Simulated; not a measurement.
# Ca3NAs, a composed functional: a self-consistent calculation at fixed positions

Program: an electronic-structure code (development build), plane waves with its own PAW datasets. The cell is a known structure type with other elements put in, at an estimated volume. It was generated, and needn't be a real material.

## Input

Lengths are in Å, energies in eV and positions fractional. Keys for the starting density, mixing and convergence are left out.

```yaml
crystal:
  lattice:
    - [4.84743, 0.0, 0.0]
    - [0.0, 4.84743, 0.0]
    - [0.0, 0.0, 4.84743]
  atoms:
    - { symbol: Ca, position: [0.0, 0.5, 0.5] }
    - { symbol: Ca, position: [0.5, 0.0, 0.5] }
    - { symbol: Ca, position: [0.5, 0.5, 0.0] }
    - { symbol: "N", position: [0.5, 0.5, 0.5] }
    - { symbol: As, position: [0.0, 0.0, 0.0] }
kpoints:
  mp_grid: { grid: [4, 4, 4], shift: [0.5, 0.5, 0.5] }
magnetization:
  spin_polarized: false
scf:
  occupations: { method: fermi_dirac }
  lower_state_search: "off"
hamiltonian:
  pseudopotentials: { kind: paw }
  xc: { exchange: { b88: 0.23, rpbe: 0.77 }, correlation: pbe }
basis:
  ecutwfc: 420
```

## Result

- Free energy: -10717.6624 eV per cell, -2143.5325 eV per atom (its zero depends on the PAW datasets)
- Energy extrapolated to zero smearing: -10717.6624 eV per cell
- Valence electrons: 50
- k-points at the start of the run: 4
- Spin: not polarised

Electrons near each atom are the smooth valence density's integral over a sphere (radii in Å: Ca 1.40, N 1.02, As 1.40). The spheres may overlap, only waves up to 11 Å⁻¹ are summed, and the values aren't ionic charges.

| Atom | Electrons |
|---|---|
| Ca 1 | 8.51 |
| Ca 2 | 8.51 |
| Ca 3 | 8.51 |
| N 4 | 4.78 |
| As 5 | 13.94 |

Long-wave Fourier components of the smooth valence density, as its integral over the cell times exp(-iG·r), in electrons:

| h k l | d, Å | Re | Im |
|---|---|---|---|
| 0 0 1 | 4.847 | 0.56 | 0.00 |
| 0 1 0 | 4.847 | 0.56 | 0.00 |
| 1 0 0 | 4.847 | 0.56 | 0.00 |
| 0 1 1 | 3.428 | 8.79 | 0.00 |
| 0 1 -1 | 3.428 | 8.79 | 0.00 |
| 1 0 1 | 3.428 | 8.79 | 0.00 |
| 1 0 -1 | 3.428 | 8.79 | 0.00 |
| 1 1 0 | 3.428 | 8.79 | 0.00 |
| 1 -1 0 | 3.428 | 8.79 | 0.00 |
| 1 1 1 | 2.799 | 22.1 | 0.00 |
| 1 1 -1 | 2.799 | 22.1 | 0.00 |
| 1 -1 1 | 2.799 | 22.1 | 0.00 |
| 1 -1 -1 | 2.799 | 22.1 | 0.00 |
| 0 0 2 | 2.424 | 25.1 | 0.00 |

This state isn't known to be the ground state.
